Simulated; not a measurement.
# SeCs2As6, LDA: a self-consistent calculation at fixed positions

Program: an electronic-structure code (development build), plane waves with its own PAW datasets. The cell is a known structure type with other elements put in, at an estimated volume, with no exact symmetry. It was generated, and needn't be a real material.

## Input

Lengths are in Å, energies in eV and positions fractional. Keys for the starting density, mixing and convergence are left out.

```yaml
crystal:
  lattice:
    - [-0.00734753, 4.92125641, 4.90424438]
    - [4.93169086, 0.00142325, 4.8954736]
    - [4.96934963, 4.95014338, -0.03623552]
  atoms:
    - { symbol: Se, position: [0.006136, 0.993017, 0.995601] }
    - { symbol: Cs, position: [0.242078, 0.265722, 0.227945] }
    - { symbol: Cs, position: [0.751472, 0.755221, 0.739508] }
    - { symbol: As, position: [0.784639, 0.217552, 0.250008] }
    - { symbol: As, position: [0.225403, 0.754995, 0.24407] }
    - { symbol: As, position: [0.243223, 0.758193, 0.762033] }
    - { symbol: As, position: [0.761333, 0.250405, 0.769235] }
    - { symbol: As, position: [0.214274, 0.217334, 0.781] }
    - { symbol: As, position: [0.760206, 0.762828, 0.246508] }
kpoints:
  mp_grid: { grid: [3, 3, 3], shift: [0.5, 0.5, 0.0] }
magnetization:
  spin_polarized: false
scf:
  occupations: { method: fermi_dirac, width: 0.033 }
  lower_state_search: "off"
hamiltonian:
  pseudopotentials: { kind: paw }
  xc: lda
basis:
  ecutwfc: 420
```

## Result

- Free energy: -45027.9306 eV per cell, -5003.1034 eV per atom (its zero depends on the PAW datasets)
- Energy extrapolated to zero smearing: -45027.9123 eV per cell
- Valence electrons: 124
- k-points at the start of the run: 14
- Spin: not polarised

Electrons near each atom are the smooth valence density's integral over a sphere (radii in Å: Se 1.40, Cs 1.40, As 1.40). The spheres may overlap, only waves up to 11 Å⁻¹ are summed, and the values aren't ionic charges.

| Atom | Electrons |
|---|---|
| Se 1 | 16.01 |
| Cs 2 | 6.73 |
| Cs 3 | 6.75 |
| As 4 | 13.85 |
| As 5 | 13.89 |
| As 6 | 13.89 |
| As 7 | 13.86 |
| As 8 | 14.11 |
| As 9 | 13.84 |

Long-wave Fourier components of the smooth valence density, as its integral over the cell times exp(-iG·r), in electrons:

| h k l | d, Å | Re | Im |
|---|---|---|---|
| 0 0 1 | 5.739 | 20.4 | 0.08 |
| 1 0 0 | 5.694 | 24.6 | -0.40 |
| 1 1 1 | 5.683 | 23.9 | 0.60 |
| 0 1 0 | 5.681 | 21.0 | 1.14 |
| 0 1 1 | 4.954 | 27.4 | -2.52 |
| 1 0 1 | 4.935 | 27.4 | -4.86 |
| 1 1 0 | 4.918 | 28.3 | -2.54 |
| 1 1 2 | 3.507 | -1.70 | 4.44 |
| 1 0 -1 | 3.506 | -1.19 | -2.07 |
| 0 1 -1 | 3.493 | -1.72 | -2.32 |
| 1 -1 0 | 3.486 | -1.29 | 2.26 |
| 1 2 1 | 3.474 | -1.21 | -2.95 |
| 2 1 1 | 3.474 | -0.53 | -5.80 |
| 0 1 2 | 2.998 | 10.8 | 0.57 |

This state isn't known to be the ground state.
